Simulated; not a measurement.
# Pd4S8Se, r2SCAN: a self-consistent calculation at fixed positions

Program: an electronic-structure code (development build), plane waves with its own PAW datasets. The cell is a crystal's, with a point defect. It was generated, and needn't be a real material.

## Input

Lengths are in Å, energies in eV and positions fractional. Keys for the starting density, mixing and convergence are left out.

```yaml
crystal:
  lattice:
    - [5.414944, 0.020719, 0.20438]
    - [0.021009, 5.789314, 0.048742]
    - [0.274055, 0.064457, 7.207021]
  atoms:
    - { symbol: Pd, position: [0.01439, 0.018771, 0.003457] }
    - { symbol: Pd, position: [0.501275, 0.011538, 0.489181] }
    - { symbol: Pd, position: [0.511392, 0.526497, 0.996824] }
    - { symbol: Pd, position: [0.013911, 0.49312, 0.492284] }
    - { symbol: S, position: [0.393425, 0.410301, 0.41137] }
    - { symbol: S, position: [0.135485, 0.631342, 0.907649] }
    - { symbol: S, position: [0.889255, 0.094076, 0.583953] }
    - { symbol: S, position: [0.612616, 0.856336, 0.098667] }
    - { symbol: S, position: [0.594243, 0.618984, 0.61812] }
    - { symbol: S, position: [0.884388, 0.380849, 0.084505] }
    - { symbol: S, position: [0.103816, 0.907158, 0.406317] }
    - { symbol: S, position: [0.392917, 0.124077, 0.905191] }
    - { symbol: Se, position: [0.855012, 0.359107, 0.789715] }
kpoints:
  mp_grid: { grid: [4, 3, 3], shift: [0.0, 0.0, 0.0] }
magnetization:
  spin_polarized: false
scf:
  occupations: { method: fermi_dirac }
  lower_state_search: "off"
hamiltonian:
  pseudopotentials: { kind: paw }
  xc: r2scan
basis:
  ecutwfc: 500
```

## Result

- Free energy: -40663.3975 eV per cell, -3127.9537 eV per atom (its zero depends on the PAW datasets)
- Energy extrapolated to zero smearing: -40663.2786 eV per cell
- Valence electrons: 136
- k-points at the start of the run: 19
- Spin: not polarised

Electrons near each atom are the smooth valence density's integral over a sphere (radii in Å: Pd 1.40, S 1.32, Se 1.40). The spheres may overlap, only waves up to 11 Å⁻¹ are summed, and the values aren't ionic charges.

| Atom | Electrons |
|---|---|
| Pd 1 | 17.63 |
| Pd 2 | 17.40 |
| Pd 3 | 17.81 |
| Pd 4 | 17.63 |
| S 5 | 5.47 |
| S 6 | 5.49 |
| S 7 | 5.88 |
| S 8 | 5.42 |
| S 9 | 5.36 |
| S 10 | 5.68 |
| S 11 | 5.55 |
| S 12 | 5.36 |
| Se 13 | 15.83 |

Long-wave Fourier components of the smooth valence density, as its integral over the cell times exp(-iG·r), in electrons:

| h k l | d, Å | Re | Im |
|---|---|---|---|
| 0 0 1 | 7.191 | 3.93 | 12.9 |
| 0 1 0 | 5.789 | -8.71 | -10.7 |
| 1 0 0 | 5.403 | 7.45 | 8.94 |
| 0 1 1 | 4.547 | 6.55 | -9.03 |
| 1 0 1 | 4.486 | -8.15 | 10.1 |
| 0 1 -1 | 4.472 | -12.4 | 9.29 |
| 1 0 -1 | 4.171 | 10.9 | -3.03 |
| 1 1 0 | 3.963 | 4.25 | -16.8 |
| 1 -1 0 | 3.937 | -10.5 | 3.48 |
| 0 0 2 | 3.595 | 51.4 | 8.65 |
| 1 1 1 | 3.573 | 50.8 | -6.82 |
| 1 -1 1 | 3.518 | 37.0 | -10.1 |
| 1 -1 -1 | 3.392 | 35.4 | 9.90 |
| 1 1 -1 | 3.376 | 28.6 | -14.7 |

This state isn't known to be the ground state.
